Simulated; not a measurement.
# CaGaPSn, PBE: a self-consistent calculation at fixed positions

Program: an electronic-structure code (development build), plane waves with its own PAW datasets. The cell is a known structure type with other elements put in, at an estimated volume. It was generated, and needn't be a real material.

## Input

Lengths are in Å, energies in eV and positions fractional. Keys for the starting density, mixing and convergence are left out.

```yaml
crystal:
  lattice:
    - [4.595834, 0.0, 0.0]
    - [-2.297917, 3.98011, 0.0]
    - [0.0, 0.0, 5.340805]
  atoms:
    - { symbol: Ca, position: [0.0, 0.0, 0.0] }
    - { symbol: Ga, position: [0.6667, 0.3333, 0.5509] }
    - { symbol: P, position: [0.6667, 0.3333, 0.8737] }
    - { symbol: Sn, position: [0.3333, 0.6667, 0.4424] }
kpoints:
  mp_grid: { grid: [5, 5, 4], shift: [0.0, 0.0, 0.0] }
magnetization:
  spin_polarized: false
scf:
  occupations: { method: fermi_dirac, width: 0.1063 }
  lower_state_search: "off"
hamiltonian:
  pseudopotentials: { kind: paw }
  xc: pbe
basis:
  ecutwfc: 420
```

## Result

- Free energy: -12376.7377 eV per cell, -3094.1844 eV per atom (its zero depends on the PAW datasets)
- Energy extrapolated to zero smearing: -12376.6906 eV per cell
- Valence electrons: 42
- k-points at the start of the run: 33
- Spin: not polarised

Electrons near each atom are the smooth valence density's integral over a sphere (radii in Å: Ca 1.40, Ga 1.40, P 1.39, Sn 1.40). The spheres may overlap, only waves up to 11 Å⁻¹ are summed, and the values aren't ionic charges.

| Atom | Electrons |
|---|---|
| Ca 1 | 8.51 |
| Ga 2 | 12.93 |
| P 3 | 5.67 |
| Sn 4 | 12.27 |

Long-wave Fourier components of the smooth valence density, as its integral over the cell times exp(-iG·r), in electrons:

| h k l | d, Å | Re | Im |
|---|---|---|---|
| 0 0 1 | 5.341 | -10.9 | 2.10 |
| 1 0 0 | 3.980 | -4.84 | 2.92 |
| 0 1 0 | 3.980 | -4.84 | -2.92 |
| 1 -1 0 | 3.980 | -4.85 | -2.92 |
| 0 1 1 | 3.191 | 20.1 | -1.26 |
| 0 1 -1 | 3.191 | 7.06 | 0.18 |
| 1 0 1 | 3.191 | 7.06 | -0.18 |
| 1 0 -1 | 3.191 | 20.1 | 1.26 |
| 1 -1 1 | 3.191 | 20.1 | -1.26 |
| 1 -1 -1 | 3.191 | 7.07 | 0.19 |
| 0 0 2 | 2.670 | 17.4 | 1.29 |
| 1 1 0 | 2.298 | 18.9 | 0.00 |
| 2 -1 0 | 2.298 | 18.9 | 0.00 |
| 1 -2 0 | 2.298 | 18.9 | 0.00 |

This state isn't known to be the ground state.
